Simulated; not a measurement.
# Y2K2S4, PBE with spin-orbit coupling: a self-consistent calculation at fixed positions

Program: an electronic-structure code (development build), plane waves with its own PAW datasets. The cell is strained, with displaced atoms. It was generated, and needn't be a real material.

## Input

Lengths are in Å, energies in eV and positions fractional. Keys for the starting density, mixing and convergence are left out.

```yaml
crystal:
  lattice:
    - [6.09615, 3.706528, 0.111375]
    - [-1.961456, 3.584255, -0.043199]
    - [0.104891, -2.419421, 7.395168]
  atoms:
    - { symbol: "Y", position: [0.250346, 0.701678, 0.507846] }
    - { symbol: "Y", position: [0.762994, 0.253525, 0.500229] }
    - { symbol: K, position: [0.990546, 0.989822, 0.002621] }
    - { symbol: K, position: [0.484796, 0.508997, 0.005095] }
    - { symbol: S, position: [0.110199, 0.361349, 0.705865] }
    - { symbol: S, position: [0.634988, 0.808868, 0.70429] }
    - { symbol: S, position: [0.349668, 0.087893, 0.287576] }
    - { symbol: S, position: [0.89379, 0.647241, 0.306136] }
kpoints:
  mp_grid: { grid: [3, 5, 3], shift: [0.0, 0.0, 0.5] }
magnetization:
  noncollinear: true
  spin_orbit: true
scf:
  occupations: { method: fermi_dirac }
hamiltonian:
  pseudopotentials: { kind: paw_fr }
  xc: pbe
basis:
  ecutwfc: 420
```

## Result

- Free energy: -14397.4704 eV per cell, -1799.6838 eV per atom (its zero depends on the PAW datasets)
- Energy extrapolated to zero smearing: -14397.4704 eV per cell
- Valence electrons: 64
- k-points at the start of the run: 23
- Spin: spinor wavefunctions, with every site's spin moment under 0.01 μB

Electrons near each atom are the smooth valence density's integral over a sphere (radii in Å: Y 1.40, K 1.40, S 1.32). The spheres may overlap, only waves up to 11 Å⁻¹ are summed, and the values aren't ionic charges.

| Atom | Electrons |
|---|---|
| Y 1 | 8.78 |
| Y 2 | 8.81 |
| K 3 | 7.86 |
| K 4 | 7.85 |
| S 5 | 5.39 |
| S 6 | 5.37 |
| S 7 | 5.35 |
| S 8 | 5.39 |

Long-wave Fourier components of the smooth valence density, as the integral over the cell of the density times exp(-iG·r), in electrons:

| h k l | d, Å | Re | Im |
|---|---|---|---|
| 0 0 1 | 7.388 | -9.02 | 0.13 |
| 1 0 0 | 7.070 | 2.41 | -0.75 |
| 1 0 -1 | 5.468 | -0.20 | -0.36 |
| 1 0 1 | 4.810 | -2.43 | -0.69 |
| 0 1 -1 | 3.956 | 2.49 | 2.38 |
| 0 1 0 | 3.911 | -2.32 | 2.17 |
| 0 0 2 | 3.694 | 12.4 | -1.10 |
| 1 1 -1 | 3.568 | 2.14 | 0.39 |
| 2 0 0 | 3.535 | -0.84 | 2.64 |
| 1 0 -2 | 3.460 | 0.42 | -0.47 |
| 1 1 0 | 3.432 | 10.2 | -0.11 |
| 1 -1 0 | 3.413 | 1.01 | 2.60 |
| 2 0 -1 | 3.360 | 10.5 | 0.80 |
| 1 -1 1 | 3.347 | 10.1 | -0.11 |

This state isn't known to be the ground state.
